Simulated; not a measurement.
# P4Na12, LDA: a self-consistent calculation at fixed positions

Program: an electronic-structure code (development build), plane waves with its own PAW datasets. The cell is a slab in vacuum. It was generated, and needn't be a real material.

## Input

Lengths are in Å, energies in eV and positions fractional. Keys for the starting density, mixing and convergence are left out.

```yaml
crystal:
  lattice:
    - [9.851403, 0.0, 0.0]
    - [-1.168461, -4.692708, 0.0]
    - [0.0, 0.0, 21.59243831]
  atoms:
    - { symbol: P, position: [0.86969, 0.094895, 0.41998352] }
    - { symbol: P, position: [0.064202, 0.678533, 0.6041007] }
    - { symbol: P, position: [0.394655, 0.358917, 0.45345589] }
    - { symbol: P, position: [0.591094, 0.942576, 0.63147479] }
    - { symbol: Na, position: [0.925268, 0.629629, 0.48375201] }
    - { symbol: Na, position: [0.122235, 0.227553, 0.66093016] }
    - { symbol: Na, position: [0.328555, 0.85346, 0.39330959] }
    - { symbol: Na, position: [0.529593, 0.430076, 0.57067947] }
    - { symbol: Na, position: [0.605964, 0.940892, 0.48464814] }
    - { symbol: Na, position: [0.795805, 0.573424, 0.65795487] }
    - { symbol: Na, position: [0.931748, 0.640047, 0.33906984] }
    - { symbol: Na, position: [0.117532, 0.227355, 0.51116089] }
    - { symbol: Na, position: [0.129668, 0.214863, 0.37478539] }
    - { symbol: Na, position: [0.331637, 0.843541, 0.54415678] }
    - { symbol: Na, position: [0.670143, 0.514695, 0.39419294] }
    - { symbol: Na, position: [0.854669, 0.080997, 0.57483493] }
kpoints:
  mp_grid: { grid: [2, 4, 1], shift: [0.5, 0.0, 0.0] }
magnetization:
  spin_polarized: false
scf:
  occupations: { method: fermi_dirac }
hamiltonian:
  pseudopotentials: { kind: paw }
  xc: lda
basis:
  ecutwfc: 420
```

## Result

- Free energy: -20505.0581 eV per cell, -1281.5661 eV per atom (its zero depends on the PAW datasets)
- Energy extrapolated to zero smearing: -20504.9629 eV per cell
- Valence electrons: 128
- k-points at the start of the run: 4
- Spin: not polarised

Electrons near each atom are the smooth valence density's integral over a sphere (radii in Å: P 1.39, Na 1.40). The spheres may overlap, only waves up to 11 Å⁻¹ are summed, and the values aren't ionic charges.

| Atom | Electrons |
|---|---|
| P 1 | 4.29 |
| P 2 | 4.28 |
| P 3 | 4.28 |
| P 4 | 4.14 |
| Na 5 | 8.37 |
| Na 6 | 8.28 |
| Na 7 | 8.33 |
| Na 8 | 8.38 |
| Na 9 | 8.32 |
| Na 10 | 8.26 |
| Na 11 | 8.27 |
| Na 12 | 8.32 |
| Na 13 | 8.36 |
| Na 14 | 8.31 |
| Na 15 | 8.27 |
| Na 16 | 8.35 |

Long-wave Fourier components of the smooth valence density, as its integral over the cell times exp(-iG·r), in electrons:

| h k l | d, Å | Re | Im |
|---|---|---|---|
| 0 0 1 | 21.592 | -102 | 2.24 |
| 0 0 2 | 10.796 | 44.1 | -1.31 |
| 1 0 0 | 9.559 | 13.7 | 5.09 |
| 1 0 1 | 8.741 | -10.3 | -4.34 |
| 1 0 -1 | 8.741 | -3.03 | -1.60 |
| 0 0 3 | 7.197 | 6.72 | -1.31 |
| 1 0 2 | 7.157 | -2.45 | -0.02 |
| 1 0 -2 | 7.157 | -11.9 | -2.81 |
| 1 0 3 | 5.750 | 11.6 | 3.74 |
| 1 0 -3 | 5.750 | 15.8 | 4.45 |
| 0 0 4 | 5.398 | -23.1 | 0.41 |
| 2 0 0 | 4.780 | 3.13 | -1.84 |
| 1 0 4 | 4.700 | -9.17 | -3.52 |
| 1 0 -4 | 4.700 | -2.06 | -2.92 |

This state isn't known to be the ground state.
